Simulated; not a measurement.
# CsEuCl3, a composed functional: a self-consistent calculation at fixed positions

Program: an electronic-structure code (development build), plane waves with its own PAW datasets. The cell is strained, with displaced atoms. It was generated, and needn't be a real material.

## Input

Lengths are in Å, energies in eV and positions fractional. Keys for the starting density, mixing and convergence are left out.

```yaml
crystal:
  lattice:
    - [5.408205, -0.017592, -0.039873]
    - [-0.017592, 5.524701, -0.061755]
    - [-0.040094, -0.062097, 5.503393]
  atoms:
    - { symbol: Cs, position: [8.1e-05, 0.017398, 0.990874] }
    - { symbol: Eu, position: [0.522369, 0.506956, 0.52728], spin: 7.0 }
    - { symbol: Cl, position: [0.500577, 0.489819, 0.981392] }
    - { symbol: Cl, position: [0.979986, 0.498115, 0.504993] }
    - { symbol: Cl, position: [0.479593, 0.015398, 0.500959] }
kpoints:
  mp_grid: { grid: [4, 3, 3], shift: [0, 0, 0] }
magnetization:
  spin_polarized: true
scf:
  occupations: { method: fermi_dirac }
hamiltonian:
  pseudopotentials: { kind: paw }
  xc: { preset: r2scan0, exx: 0.053 }
basis:
  ecutwfc: 500
```

## Result

- Free energy: -17728.4424 eV per cell, -3545.6885 eV per atom (its zero depends on the PAW datasets)
- Energy extrapolated to zero smearing: -17728.4423 eV per cell
- Valence electrons: 47
- k-points at the start of the run: 19
- Spin: collinear
- Total spin moment of the cell: about 7.0 μB

Electrons near each atom are the smooth valence density's integral over a sphere (radii in Å: Cs 1.40, Eu 1.40, Cl 1.28). The spheres may overlap, only waves up to 11 Å⁻¹ are summed, and the values aren't ionic charges. The spin moments are the program's own, from other spheres that don't overlap.

| Atom | Electrons | Spin moment, μB |
|---|---|---|
| Cs 1 | 6.67 | 0.00 |
| Eu 2 | 15.01 | 6.74 |
| Cl 3 | 6.31 | -0.01 |
| Cl 4 | 6.32 | -0.01 |
| Cl 5 | 6.28 | -0.01 |

Long-wave Fourier components of the smooth valence density, as its integral over the cell times exp(-iG·r), in electrons:

| h k l | d, Å | Re | Im |
|---|---|---|---|
| 0 1 0 | 5.524 | -13.6 | -1.09 |
| 0 0 1 | 5.502 | -13.4 | 3.63 |
| 1 0 0 | 5.408 | -13.3 | 1.94 |
| 0 1 -1 | 3.943 | 11.5 | 1.68 |
| 1 0 -1 | 3.885 | 11.6 | 0.57 |
| 1 -1 0 | 3.877 | 11.6 | -2.60 |
| 0 1 1 | 3.855 | 11.3 | -3.22 |
| 1 1 0 | 3.851 | 11.3 | -3.17 |
| 1 0 1 | 3.829 | 10.9 | -3.78 |
| 1 1 -1 | 3.195 | 4.52 | 0.15 |
| 1 -1 1 | 3.177 | 4.76 | 4.66 |
| 1 -1 -1 | 3.162 | 4.30 | 0.13 |
| 1 1 1 | 3.117 | 4.83 | 4.56 |
| 0 2 0 | 2.762 | 20.8 | -1.48 |

This state isn't known to be the ground state.
